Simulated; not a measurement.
# Ag7Zn8N, r2SCAN: a self-consistent calculation at fixed positions

Program: an electronic-structure code (development build), plane waves with its own PAW datasets. The cell is a known structure type with other elements put in, at an estimated volume. It was generated, and needn't be a real material.

## Input

Lengths are in Å, energies in eV and positions fractional. Keys for the starting density, mixing and convergence are left out.

```yaml
crystal:
  lattice:
    - [0.0, 5.2776, 5.2776]
    - [5.2776, 0.0, 5.2776]
    - [5.2776, 5.2776, 0.0]
  atoms:
    - { symbol: Ag, position: [0.5, 0.5, 0.5] }
    - { symbol: Zn, position: [0.375, 0.375, 0.375] }
    - { symbol: Zn, position: [0.125, 0.625, 0.625] }
    - { symbol: Zn, position: [0.375, 0.375, 0.875] }
    - { symbol: Zn, position: [0.625, 0.125, 0.625] }
    - { symbol: Zn, position: [0.875, 0.375, 0.375] }
    - { symbol: Zn, position: [0.625, 0.625, 0.625] }
    - { symbol: Zn, position: [0.375, 0.875, 0.375] }
    - { symbol: Zn, position: [0.625, 0.625, 0.125] }
    - { symbol: "N", position: [0.0, 0.0, 0.0] }
    - { symbol: Ag, position: [0.75, 0.75, 0.25] }
    - { symbol: Ag, position: [0.25, 0.25, 0.75] }
    - { symbol: Ag, position: [0.25, 0.75, 0.75] }
    - { symbol: Ag, position: [0.75, 0.25, 0.25] }
    - { symbol: Ag, position: [0.75, 0.25, 0.75] }
    - { symbol: Ag, position: [0.25, 0.75, 0.25] }
kpoints:
  mp_grid: { grid: [3, 3, 3], shift: [0.0, 0.0, 0.0] }
magnetization:
  spin_polarized: false
scf:
  occupations: { method: fermi_dirac }
  lower_state_search: "off"
hamiltonian:
  pseudopotentials: { kind: paw }
  xc: r2scan
basis:
  ecutwfc: 500
```

## Result

- Free energy: -80193.7110 eV per cell, -5012.1069 eV per atom (its zero depends on the PAW datasets)
- Energy extrapolated to zero smearing: -80193.6069 eV per cell
- Valence electrons: 234
- k-points at the start of the run: 4
- Spin: not polarised

Electrons near each atom are the smooth valence density's integral over a sphere (radii in Å: Ag 1.40, Zn 1.40, N 1.02). The spheres may overlap, only waves up to 11 Å⁻¹ are summed, and the values aren't ionic charges.

| Atom | Electrons |
|---|---|
| Ag 1 | 19.44 |
| Zn 2 | 12.06 |
| Zn 3 | 12.06 |
| Zn 4 | 12.06 |
| Zn 5 | 12.06 |
| Zn 6 | 12.06 |
| Zn 7 | 12.06 |
| Zn 8 | 12.06 |
| Zn 9 | 12.06 |
| N 10 | 4.42 |
| Ag 11 | 18.45 |
| Ag 12 | 18.45 |
| Ag 13 | 18.45 |
| Ag 14 | 18.45 |
| Ag 15 | 18.45 |
| Ag 16 | 18.45 |

Long-wave Fourier components of the smooth valence density, as its integral over the cell times exp(-iG·r), in electrons:

| h k l | d, Å | Re | Im |
|---|---|---|---|
| 0 0 1 | 6.094 | -42.9 | 0.00 |
| 0 1 0 | 6.094 | -42.9 | 0.00 |
| 1 0 0 | 6.094 | -42.9 | 0.00 |
| 1 1 1 | 6.094 | -42.9 | 0.00 |
| 0 1 1 | 5.278 | 53.8 | 0.00 |
| 1 0 1 | 5.278 | 53.8 | 0.00 |
| 1 1 0 | 5.278 | 53.8 | 0.00 |
| 0 1 -1 | 3.732 | -10.5 | 0.00 |
| 1 0 -1 | 3.732 | -10.5 | 0.00 |
| 1 1 2 | 3.732 | -10.5 | 0.00 |
| 1 2 1 | 3.732 | -10.5 | 0.00 |
| 1 -1 0 | 3.732 | -10.5 | 0.00 |
| 2 1 1 | 3.732 | -10.5 | 0.00 |
| 0 1 2 | 3.183 | 15.1 | 0.00 |

This state isn't known to be the ground state.
